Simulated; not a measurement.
# Rb4Cu3PbO4, a composed functional: a self-consistent calculation at fixed positions

Program: an electronic-structure code (development build), plane waves with its own PAW datasets. The cell is a crystal's, with a point defect. It was generated, and needn't be a real material.

## Input

Lengths are in Å, energies in eV and positions fractional. Keys for the starting density, mixing and convergence are left out.

```yaml
crystal:
  lattice:
    - [-0.051277, -0.066752, 5.898073]
    - [4.857753, -4.935678, 2.961768]
    - [4.828293, 4.854941, -3.046141]
  atoms:
    - { symbol: Rb, position: [0.27587, 0.183029, 0.169364] }
    - { symbol: Rb, position: [0.575613, 0.176975, 0.818603] }
    - { symbol: Rb, position: [0.253538, 0.82866, 0.832339] }
    - { symbol: Rb, position: [0.905248, 0.81927, 0.153216] }
    - { symbol: Cu, position: [0.897478, 0.205243, 0.49885] }
    - { symbol: Cu, position: [0.901251, 0.49583, 0.816212] }
    - { symbol: Pb, position: [0.609612, 0.782823, 0.507736] }
    - { symbol: Cu, position: [0.599349, 0.495595, 0.201591] }
    - { symbol: O, position: [0.724269, 0.161808, 0.182493] }
    - { symbol: O, position: [0.087759, 0.176995, 0.827049] }
    - { symbol: O, position: [0.753374, 0.805125, 0.805276] }
    - { symbol: O, position: [0.454403, 0.800035, 0.17922] }
kpoints:
  mp_grid: { grid: [4, 3, 3], shift: [0.0, 0.5, 0.5] }
magnetization:
  spin_polarized: false
scf:
  occupations: { method: fermi_dirac }
  lower_state_search: "off"
hamiltonian:
  pseudopotentials: { kind: paw }
  xc: { exchange: r2scan, correlation: pbe }
basis:
  ecutwfc: 500
```

## Result

- Free energy: -47189.8931 eV per cell, -3932.4911 eV per atom (its zero depends on the PAW datasets)
- Energy extrapolated to zero smearing: -47189.8122 eV per cell
- Valence electrons: 131
- k-points at the start of the run: 19
- Spin: not polarised

Electrons near each atom are the smooth valence density's integral over a sphere (radii in Å: Rb 1.40, Cu 1.40, Pb 1.40, O 0.95). The spheres may overlap, only waves up to 11 Å⁻¹ are summed, and the values aren't ionic charges.

| Atom | Electrons |
|---|---|
| Rb 1 | 7.60 |
| Rb 2 | 7.56 |
| Rb 3 | 7.60 |
| Rb 4 | 7.63 |
| Cu 5 | 18.10 |
| Cu 6 | 18.17 |
| Pb 7 | 12.11 |
| Cu 8 | 18.15 |
| O 9 | 5.57 |
| O 10 | 5.58 |
| O 11 | 5.72 |
| O 12 | 5.64 |

Long-wave Fourier components of the smooth valence density, as its integral over the cell times exp(-iG·r), in electrons:

| h k l | d, Å | Re | Im |
|---|---|---|---|
| 0 1 0 | 6.920 | -5.61 | -5.67 |
| 0 0 1 | 6.803 | 7.06 | 0.34 |
| 1 1 -1 | 5.093 | -10.2 | 35.4 |
| 1 0 -1 | 5.076 | -5.67 | -37.6 |
| 1 1 0 | 4.997 | 2.52 | -34.4 |
| 1 0 0 | 4.991 | 2.37 | 37.3 |
| 0 1 -1 | 4.861 | -8.73 | 5.10 |
| 0 1 1 | 4.842 | -10.1 | 7.44 |
| 1 2 -1 | 3.534 | 1.09 | 7.40 |
| 1 1 -2 | 3.530 | 0.55 | 11.1 |
| 1 0 -2 | 3.521 | 9.10 | -19.2 |
| 1 -1 -1 | 3.517 | 0.62 | -6.10 |
| 1 2 0 | 3.498 | -0.19 | -2.70 |
| 1 -1 0 | 3.492 | -0.53 | 3.64 |

This state isn't known to be the ground state.
